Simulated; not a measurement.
# Pb2CoTeO6, PBE: a self-consistent calculation at fixed positions

Program: an electronic-structure code (development build), plane waves with its own PAW datasets. The cell is a slab in vacuum. It was generated, and needn't be a real material.

## Input

Lengths are in Å, energies in eV and positions fractional. Keys for the starting density, mixing and convergence are left out.

```yaml
crystal:
  lattice:
    - [5.440046, 0.0, 0.0]
    - [-2.755376, -4.70411, 0.0]
    - [0.0, 0.0, 12.642452]
  atoms:
    - { symbol: Pb, position: [0.047674, 0.970656, 0.216974] }
    - { symbol: Pb, position: [0.710662, 0.290926, 0.043807] }
    - { symbol: Co, position: [0.704237, 0.302042, 0.309802] }
    - { symbol: Te, position: [0.370901, 0.617983, 0.132209] }
    - { symbol: O, position: [0.221946, 0.30562, 0.048847] }
    - { symbol: O, position: [0.053176, 0.465032, 0.216045] }
    - { symbol: O, position: [0.527012, 0.950155, 0.213905] }
    - { symbol: O, position: [0.687583, 0.784414, 0.045379] }
    - { symbol: O, position: [0.216627, 0.781742, 0.049231] }
    - { symbol: O, position: [0.5359, 0.469385, 0.214698] }
kpoints:
  mp_grid: { grid: [4, 4, 1], shift: [0.5, 0.0, 0.0] }
magnetization:
  spin_polarized: false
scf:
  occupations: { method: fermi_dirac }
  lower_state_search: "off"
hamiltonian:
  pseudopotentials: { kind: paw }
  xc: pbe
basis:
  ecutwfc: 420
```

## Result

- Free energy: -39311.9869 eV per cell, -3931.1987 eV per atom (its zero depends on the PAW datasets)
- Energy extrapolated to zero smearing: -39311.7957 eV per cell
- Valence electrons: 97
- k-points at the start of the run: 8
- Spin: not polarised

Electrons near each atom are the smooth valence density's integral over a sphere (radii in Å: Pb 1.40, Co 1.39, Te 1.40, O 0.95). The spheres may overlap, only waves up to 11 Å⁻¹ are summed, and the values aren't ionic charges.

| Atom | Electrons |
|---|---|
| Pb 1 | 11.79 |
| Pb 2 | 11.75 |
| Co 3 | 16.32 |
| Te 4 | 16.47 |
| O 5 | 5.74 |
| O 6 | 5.79 |
| O 7 | 5.75 |
| O 8 | 5.70 |
| O 9 | 5.72 |
| O 10 | 5.82 |

Long-wave Fourier components of the smooth valence density, as its integral over the cell times exp(-iG·r), in electrons:

| h k l | d, Å | Re | Im |
|---|---|---|---|
| 0 0 1 | 12.643 | 40.9 | -66.1 |
| 0 0 2 | 6.321 | -14.7 | -30.8 |
| 1 -1 0 | 4.725 | -11.8 | 0.79 |
| 0 1 0 | 4.704 | -11.2 | -8.66 |
| 1 0 0 | 4.694 | -10.6 | 6.81 |
| 1 -1 1 | 4.426 | 0.09 | 17.2 |
| 1 -1 -1 | 4.426 | 1.78 | 1.82 |
| 0 1 1 | 4.409 | -11.9 | 13.5 |
| 0 1 -1 | 4.409 | 1.40 | -0.35 |
| 1 0 1 | 4.401 | -0.68 | -0.97 |
| 1 0 -1 | 4.401 | -10.4 | -13.6 |
| 0 0 3 | 4.214 | 4.97 | 0.16 |
| 1 -1 2 | 3.784 | 16.4 | -2.04 |
| 1 -1 -2 | 3.784 | -14.0 | 12.4 |

This state isn't known to be the ground state.
